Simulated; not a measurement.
# LuBi2O4Br, PBE: a self-consistent calculation at fixed positions

Program: an electronic-structure code (development build), plane waves with its own PAW datasets. The cell is strained, with displaced atoms. It was generated, and needn't be a real material.

## Input

Lengths are in Å, energies in eV and positions fractional. Keys for the starting density, mixing and convergence are left out.

```yaml
crystal:
  lattice:
    - [3.911108, 0.005114, 0.030103]
    - [0.005114, 3.946731, 0.026031]
    - [0.07148, 0.061812, 9.426684]
  atoms:
    - { symbol: Lu, position: [0.010863, 0.979048, 0.976901] }
    - { symbol: Bi, position: [0.467006, 0.473967, 0.721613] }
    - { symbol: Bi, position: [0.509262, 0.449671, 0.265865] }
    - { symbol: O, position: [0.502821, 0.976095, 0.868872] }
    - { symbol: O, position: [0.024533, 0.544492, 0.858765] }
    - { symbol: O, position: [0.464237, 0.994603, 0.15796] }
    - { symbol: O, position: [0.03525, 0.495882, 0.119545] }
    - { symbol: Br, position: [0.027871, 0.011322, 0.484641] }
kpoints:
  mp_grid: { grid: [5, 5, 2], shift: [0.5, 0.0, 0.0] }
magnetization:
  spin_polarized: false
scf:
  occupations: { method: fermi_dirac, width: 0.0298 }
  lower_state_search: "off"
hamiltonian:
  pseudopotentials: { kind: paw }
  xc: pbe
basis:
  ecutwfc: 420
```

## Result

- Free energy: -44582.4966 eV per cell, -5572.8121 eV per atom (its zero depends on the PAW datasets)
- Energy extrapolated to zero smearing: -44582.4966 eV per cell
- Valence electrons: 86
- k-points at the start of the run: 26
- Spin: not polarised

Electrons near each atom are the smooth valence density's integral over a sphere (radii in Å: Lu 1.40, Bi 1.40, O 0.95, Br 1.40). The spheres may overlap, only waves up to 11 Å⁻¹ are summed, and the values aren't ionic charges.

| Atom | Electrons |
|---|---|
| Lu 1 | 23.08 |
| Bi 2 | 12.59 |
| Bi 3 | 12.70 |
| O 4 | 5.67 |
| O 5 | 5.70 |
| O 6 | 5.65 |
| O 7 | 5.60 |
| Br 8 | 6.05 |

Long-wave Fourier components of the smooth valence density, as its integral over the cell times exp(-iG·r), in electrons:

| h k l | d, Å | Re | Im |
|---|---|---|---|
| 0 0 1 | 9.425 | 28.5 | 2.49 |
| 0 0 2 | 4.713 | 0.40 | 5.55 |
| 0 1 0 | 3.946 | 4.72 | -0.14 |
| 1 0 0 | 3.911 | 4.20 | -6.47 |
| 0 1 1 | 3.657 | 13.5 | 5.94 |
| 1 0 1 | 3.632 | 19.6 | 1.42 |
| 0 1 -1 | 3.623 | 20.1 | 3.40 |
| 1 0 -1 | 3.593 | 16.8 | -5.79 |
| 0 0 3 | 3.142 | 4.31 | 8.04 |
| 0 1 2 | 3.045 | 30.0 | 12.4 |
| 1 0 2 | 3.032 | 34.4 | 5.92 |
| 0 1 -2 | 3.006 | 34.6 | -2.10 |
| 1 0 -2 | 2.987 | 37.0 | -6.12 |
| 1 1 0 | 2.781 | 16.0 | 5.84 |

This state isn't known to be the ground state.
